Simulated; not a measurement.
# CuS2, r2SCAN50: a self-consistent calculation at fixed positions

Program: an electronic-structure code (development build), plane waves with its own PAW datasets. The cell is a known structure type with other elements put in, at an estimated volume. It was generated, and needn't be a real material.

## Input

Lengths are in Å, energies in eV and positions fractional. Keys for the starting density, mixing and convergence are left out.

```yaml
crystal:
  lattice:
    - [1.57140998, 2.7217622, 0.0]
    - [-1.57140998, 2.7217622, 0.0]
    - [-1.57140998, 0.90725104, 6.0767831]
  atoms:
    - { symbol: Cu, position: [0.0, 0.0, 0.0], spin: 1.0 }
    - { symbol: S, position: [0.25, 0.5, 0.75], spin: 0.0 }
    - { symbol: S, position: [0.417, 0.166, 0.251], spin: 0.0 }
kpoints:
  mp_grid: { grid: [7, 7, 3], shift: [0, 0, 0] }
magnetization:
  spin_polarized: true
scf:
  occupations: { method: fermi_dirac }
hamiltonian:
  pseudopotentials: { kind: paw }
  xc: r2scan50
basis:
  ecutwfc: 500
```

## Result

- Free energy: -8435.3101 eV per cell, -2811.7700 eV per atom (its zero depends on the PAW datasets)
- Energy extrapolated to zero smearing: -8435.3086 eV per cell
- Valence electrons: 31
- k-points at the start of the run: 44
- Spin: collinear
- Total spin moment of the cell: about 2.4 μB

Electrons near each atom are the smooth valence density's integral over a sphere (radii in Å: Cu 1.40, S 1.32). The spheres may overlap, only waves up to 11 Å⁻¹ are summed, and the values aren't ionic charges. The spin moments are the program's own, from other spheres that don't overlap.

| Atom | Electrons | Spin moment, μB |
|---|---|---|
| Cu 1 | 18.92 | 0.47 |
| S 2 | 5.13 | 0.73 |
| S 3 | 5.13 | 0.74 |

Long-wave Fourier components of the smooth valence density, as the integral over the cell of the density times exp(-iG·r), in electrons:

| h k l | d, Å | Re | Im |
|---|---|---|---|
| 0 0 1 | 6.077 | 17.5 | 0.00 |
| 0 0 2 | 3.038 | 9.51 | 0.03 |
| 1 0 0 | 2.692 | 12.1 | -3.12 |
| 1 1 0 | 2.692 | 12.1 | 3.12 |
| 0 1 1 | 2.692 | 12.1 | -3.11 |
| 1 0 -1 | 2.608 | 12.7 | -1.68 |
| 0 1 0 | 2.608 | 12.7 | -1.68 |
| 1 1 1 | 2.608 | 12.7 | 1.68 |
| 1 0 1 | 2.337 | 13.5 | 1.22 |
| 1 1 -1 | 2.337 | 13.5 | -1.22 |
| 0 1 2 | 2.337 | 13.5 | 1.21 |
| 1 0 -2 | 2.181 | 13.1 | 1.67 |
| 1 1 2 | 2.181 | 13.1 | -1.67 |
| 0 1 -1 | 2.181 | 13.1 | 1.67 |

This state isn't known to be the ground state.
